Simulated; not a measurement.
# Ge6Ta3, PBE: a self-consistent calculation at fixed positions

Program: an electronic-structure code (development build), plane waves with its own PAW datasets. The cell matches entry 1528656 of the Crystallography Open Database, at 0.998 times its volume per atom.

## Input

Lengths are in Å, energies in eV and positions fractional. Keys for the starting density, mixing and convergence are left out.

```yaml
crystal:
  lattice:
    - [2.467387, 4.273637, 0.0]
    - [-2.467387, 4.273637, 0.0]
    - [0.0, 0.0, 6.725604]
  atoms:
    - { symbol: Ge, position: [0.164, 0.164, 0.5] }
    - { symbol: Ge, position: [0.836, 0.328, 0.83333] }
    - { symbol: Ge, position: [0.672, 0.164, 0.16667] }
    - { symbol: Ge, position: [0.836, 0.836, 0.5] }
    - { symbol: Ge, position: [0.164, 0.672, 0.83333] }
    - { symbol: Ge, position: [0.328, 0.836, 0.16667] }
    - { symbol: Ta, position: [0.5, 0.5, 0.5] }
    - { symbol: Ta, position: [0.5, 0.0, 0.83333] }
    - { symbol: Ta, position: [0.0, 0.5, 0.16667] }
kpoints:
  mp_grid: { grid: [4, 4, 3], shift: [0.0, 0.0, 0.0] }
magnetization:
  spin_polarized: false
scf:
  occupations: { method: fermi_dirac }
  lower_state_search: "off"
hamiltonian:
  pseudopotentials: { kind: paw }
  xc: pbe
basis:
  ecutwfc: 420
```

## Result

- Free energy: -55568.5510 eV per cell, -6174.2834 eV per atom (its zero depends on the PAW datasets)
- Energy extrapolated to zero smearing: -55568.4922 eV per cell
- Valence electrons: 123
- k-points at the start of the run: 8
- Spin: not polarised

Electrons near each atom are the smooth valence density's integral over a sphere (radii in Å: Ge 1.40, Ta 1.40). The spheres may overlap, only waves up to 11 Å⁻¹ are summed, and the values aren't ionic charges.

| Atom | Electrons |
|---|---|
| Ge 1 | 13.24 |
| Ge 2 | 13.24 |
| Ge 3 | 13.24 |
| Ge 4 | 13.24 |
| Ge 5 | 13.24 |
| Ge 6 | 13.24 |
| Ta 7 | 11.25 |
| Ta 8 | 11.26 |
| Ta 9 | 11.26 |

Long-wave Fourier components of the smooth valence density, as its integral over the cell times exp(-iG·r), in electrons:

| h k l | d, Å | Re | Im |
|---|---|---|---|
| 0 1 0 | 4.274 | 3.65 | 0.00 |
| 1 0 0 | 4.274 | 3.65 | 0.00 |
| 1 1 0 | 4.274 | 3.65 | 0.00 |
| 0 1 1 | 3.607 | -2.50 | -4.33 |
| 0 1 -1 | 3.607 | -2.50 | 4.33 |
| 1 0 1 | 3.607 | -2.50 | 4.33 |
| 1 0 -1 | 3.607 | -2.50 | -4.33 |
| 1 1 1 | 3.607 | 5.00 | 0.00 |
| 1 1 -1 | 3.607 | 5.00 | 0.00 |
| 0 1 2 | 2.643 | 3.28 | -5.68 |
| 0 1 -2 | 2.643 | 3.28 | 5.68 |
| 1 0 2 | 2.643 | 3.28 | 5.68 |
| 1 0 -2 | 2.643 | 3.28 | -5.68 |
| 1 1 2 | 2.643 | -6.57 | 0.00 |

This state isn't known to be the ground state.
